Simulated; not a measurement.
# Be2Pd2, PBE: a self-consistent calculation at fixed positions

Program: an electronic-structure code (development build), plane waves with its own PAW datasets. The cell is a known structure type with other elements put in, then strained and with its atoms displaced. It was generated, and needn't be a real material.

## Input

Lengths are in Å, energies in eV and positions fractional. Keys for the starting density, mixing and convergence are left out.

```yaml
crystal:
  lattice:
    - [4.462822, 5.109603, -0.017216]
    - [4.445119, -5.094295, -0.008003]
    - [1.192458, 0.006373, -4.807263]
  atoms:
    - { symbol: Be, position: [0.366154, 0.607176, 0.772441] }
    - { symbol: Be, position: [0.64145, 0.358351, 0.254659] }
    - { symbol: Pd, position: [0.972597, 0.008003, 0.014659] }
    - { symbol: Pd, position: [0.99754, 0.996281, 0.50424] }
kpoints:
  mp_grid: { grid: [3, 3, 4], shift: [0.0, 0.0, 0.0] }
magnetization:
  spin_polarized: false
scf:
  occupations: { method: fermi_dirac }
  lower_state_search: "off"
hamiltonian:
  pseudopotentials: { kind: paw }
  xc: pbe
basis:
  ecutwfc: 420
```

## Result

- Free energy: -14119.7994 eV per cell, -3529.9498 eV per atom (its zero depends on the PAW datasets)
- Energy extrapolated to zero smearing: -14119.6774 eV per cell
- Valence electrons: 40
- k-points at the start of the run: 19
- Spin: not polarised

Electrons near each atom are the smooth valence density's integral over a sphere (radii in Å: Be 1.31, Pd 1.40). The spheres may overlap, only waves up to 11 Å⁻¹ are summed, and the values aren't ionic charges.

| Atom | Electrons |
|---|---|
| Be 1 | 0.97 |
| Be 2 | 0.96 |
| Pd 3 | 17.06 |
| Pd 4 | 17.06 |

Long-wave Fourier components of the smooth valence density, as its integral over the cell times exp(-iG·r), in electrons:

| h k l | d, Å | Re | Im |
|---|---|---|---|
| 1 0 0 | 6.603 | 30.6 | 3.09 |
| 0 1 0 | 6.584 | 30.6 | -0.66 |
| 1 -1 0 | 5.102 | 30.1 | 3.30 |
| 0 0 1 | 4.804 | 0.06 | -1.00 |
| 1 1 0 | 4.320 | 30.4 | 2.46 |
| 1 0 1 | 4.285 | 1.18 | 1.16 |
| 0 1 1 | 4.274 | -1.42 | -2.04 |
| 1 1 1 | 3.690 | -0.04 | 0.22 |
| 0 1 -1 | 3.579 | 0.80 | 0.05 |
| 1 0 -1 | 3.579 | -1.42 | 2.82 |
| 1 -1 1 | 3.501 | -1.16 | 2.36 |
| 1 -1 -1 | 3.494 | 0.44 | 3.69 |
| 2 0 0 | 3.302 | 24.1 | 4.61 |
| 0 2 0 | 3.292 | 24.9 | -0.68 |

This state isn't known to be the ground state.
